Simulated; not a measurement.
# Al2O4Cu2, r2SCAN +U: a self-consistent calculation at fixed positions

Program: an electronic-structure code (development build), plane waves with its own PAW datasets. The cell matches entry 1537362 of the Crystallography Open Database, at 0.973 times its volume per atom.

## Input

Lengths are in Å, energies in eV and positions fractional. Keys for the starting density, mixing and convergence are left out.

```yaml
crystal:
  lattice:
    - [5.84236291, 0.0, 0.0]
    - [10.30741057, 5.50365252, 0.0]
    - [5.15370528, 1.28973927, 2.43086293]
  atoms:
    - { symbol: Al, position: [0.5, 0.25, 0.5] }
    - { symbol: Al, position: [0.5, 0.75, 0.5] }
    - { symbol: O, position: [0.12, 0.06, 0.12] }
    - { symbol: O, position: [0.12, 0.56, 0.12] }
    - { symbol: O, position: [0.88, 0.44, 0.88] }
    - { symbol: O, position: [0.88, 0.94, 0.88] }
    - { symbol: Cu, position: [0.0, 0.0, 0.0] }
    - { symbol: Cu, position: [0.0, 0.5, 0.0] }
kpoints:
  mp_grid: { grid: [7, 4, 7], shift: [0.5, 0.0, 0.5] }
magnetization:
  spin_polarized: true
scf:
  occupations: { method: fermi_dirac, width: 0.0389 }
hamiltonian:
  pseudopotentials: { kind: paw }
  xc: r2scan
  hubbard:
    projectors: all-electron-ortho-atomic
    sites: [{ species: Cu, l: d, u_eff: 6.54 }]
basis:
  ecutwfc: 500
```

## Result

- Free energy: -16622.1103 eV per cell, -2077.7638 eV per atom (its zero depends on the PAW datasets)
- Energy extrapolated to zero smearing: -16622.1103 eV per cell
- Valence electrons: 68
- k-points at the start of the run: 60
- Spin: collinear, with every site's spin moment under 0.01 μB

Electrons near each atom are the smooth valence density's integral over a sphere (radii in Å: Al 1.40, O 0.95, Cu 1.40). The spheres may overlap, only waves up to 11 Å⁻¹ are summed, and the values aren't ionic charges.

| Atom | Electrons |
|---|---|
| Al 1 | 5.11 |
| Al 2 | 5.11 |
| O 3 | 5.97 |
| O 4 | 5.97 |
| O 5 | 5.97 |
| O 6 | 5.97 |
| Cu 7 | 18.49 |
| Cu 8 | 18.49 |

Long-wave Fourier components of the smooth valence density, as its integral over the cell times exp(-iG·r), in electrons:

| h k l | d, Å | Re | Im |
|---|---|---|---|
| 1 2 1 | 5.608 | 16.9 | 0.00 |
| 2 4 2 | 2.804 | 25.8 | 0.00 |
| 0 2 0 | 2.431 | 37.3 | 0.00 |
| 0 0 1 | 2.431 | 37.3 | 0.00 |
| 1 0 0 | 2.431 | 37.3 | 0.00 |
| 1 0 1 | 2.358 | 26.8 | 0.00 |
| 0 2 1 | 2.358 | 26.8 | 0.00 |
| 1 2 0 | 2.358 | 26.8 | 0.00 |
| 1 4 1 | 2.121 | 10.7 | 0.00 |
| 1 2 2 | 2.121 | 10.7 | 0.00 |
| 2 2 1 | 2.121 | 10.7 | 0.00 |
| 2 2 2 | 1.984 | 13.1 | 0.00 |
| 1 4 2 | 1.984 | 13.1 | 0.00 |
| 2 4 1 | 1.984 | 13.1 | 0.00 |

This state isn't known to be the ground state.
